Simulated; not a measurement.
# Nb2Ni6Al2P2, r2SCAN: a self-consistent calculation at fixed positions

Program: an electronic-structure code (development build), plane waves with its own PAW datasets. The cell is a stack of two films. It was generated, and needn't be a real material.

## Input

Lengths are in Å, energies in eV and positions fractional. Keys for the starting density, mixing and convergence are left out.

```yaml
crystal:
  lattice:
    - [3.801445, 0.021193, 0.080989]
    - [1.921887, 3.720181, 0.069882]
    - [0.283691, 0.103077, 13.550378]
  atoms:
    - { symbol: Nb, position: [0.270778, 0.700721, 0.166173] }
    - { symbol: Nb, position: [0.484076, 0.337918, 0.416467] }
    - { symbol: Ni, position: [0.698774, 0.902711, 0.043368] }
    - { symbol: Ni, position: [0.880871, 0.497263, 0.317164] }
    - { symbol: Ni, position: [0.588522, 0.057537, 0.230065] }
    - { symbol: Ni, position: [0.761982, 0.734204, 0.507401] }
    - { symbol: Ni, position: [0.967168, 0.314843, 0.102235] }
    - { symbol: Ni, position: [0.184232, 0.934183, 0.3699] }
    - { symbol: Al, position: [0.33165, 0.55173, 0.639589] }
    - { symbol: Al, position: [0.629694, 0.896685, 0.849504] }
    - { symbol: P, position: [0.546047, 0.906413, 0.694449] }
    - { symbol: P, position: [0.878599, 0.231684, 0.924157] }
kpoints:
  mp_grid: { grid: [5, 5, 2], shift: [0.5, 0.0, 0.5] }
magnetization:
  spin_polarized: false
scf:
  occupations: { method: fermi_dirac }
  lower_state_search: "off"
hamiltonian:
  pseudopotentials: { kind: paw }
  xc: r2scan
basis:
  ecutwfc: 500
```

## Result

- Free energy: -46797.0335 eV per cell, -3899.7528 eV per atom (its zero depends on the PAW datasets)
- Energy extrapolated to zero smearing: -46796.9123 eV per cell
- Valence electrons: 150
- k-points at the start of the run: 25
- Spin: not polarised

Electrons near each atom are the smooth valence density's integral over a sphere (radii in Å: Nb 1.40, Ni 1.38, Al 1.40, P 1.39). The spheres may overlap, only waves up to 11 Å⁻¹ are summed, and the values aren't ionic charges.

| Atom | Electrons |
|---|---|
| Nb 1 | 11.46 |
| Nb 2 | 11.60 |
| Ni 3 | 17.80 |
| Ni 4 | 18.16 |
| Ni 5 | 18.00 |
| Ni 6 | 17.58 |
| Ni 7 | 17.97 |
| Ni 8 | 18.21 |
| Al 9 | 2.19 |
| Al 10 | 2.32 |
| P 11 | 4.86 |
| P 12 | 4.57 |

Long-wave Fourier components of the smooth valence density, as its integral over the cell times exp(-iG·r), in electrons:

| h k l | d, Å | Re | Im |
|---|---|---|---|
| 0 0 1 | 13.540 | -5.69 | -67.3 |
| 0 0 2 | 6.770 | 5.63 | -0.59 |
| 0 0 3 | 4.513 | 4.70 | -21.6 |
| 0 1 0 | 3.709 | 13.0 | 10.7 |
| 0 1 1 | 3.591 | 4.64 | -18.3 |
| 0 1 -1 | 3.563 | 15.0 | -11.1 |
| 1 1 0 | 3.396 | -27.1 | -7.55 |
| 0 0 4 | 3.385 | -4.12 | -15.0 |
| 1 0 0 | 3.366 | 4.78 | 28.8 |
| 1 1 1 | 3.329 | -6.33 | 8.18 |
| 1 0 1 | 3.291 | 7.53 | -0.30 |
| 0 1 2 | 3.274 | 0.75 | 10.4 |
| 1 1 -1 | 3.260 | 4.63 | -2.02 |
| 1 0 -1 | 3.244 | 0.15 | 11.8 |

This state isn't known to be the ground state.
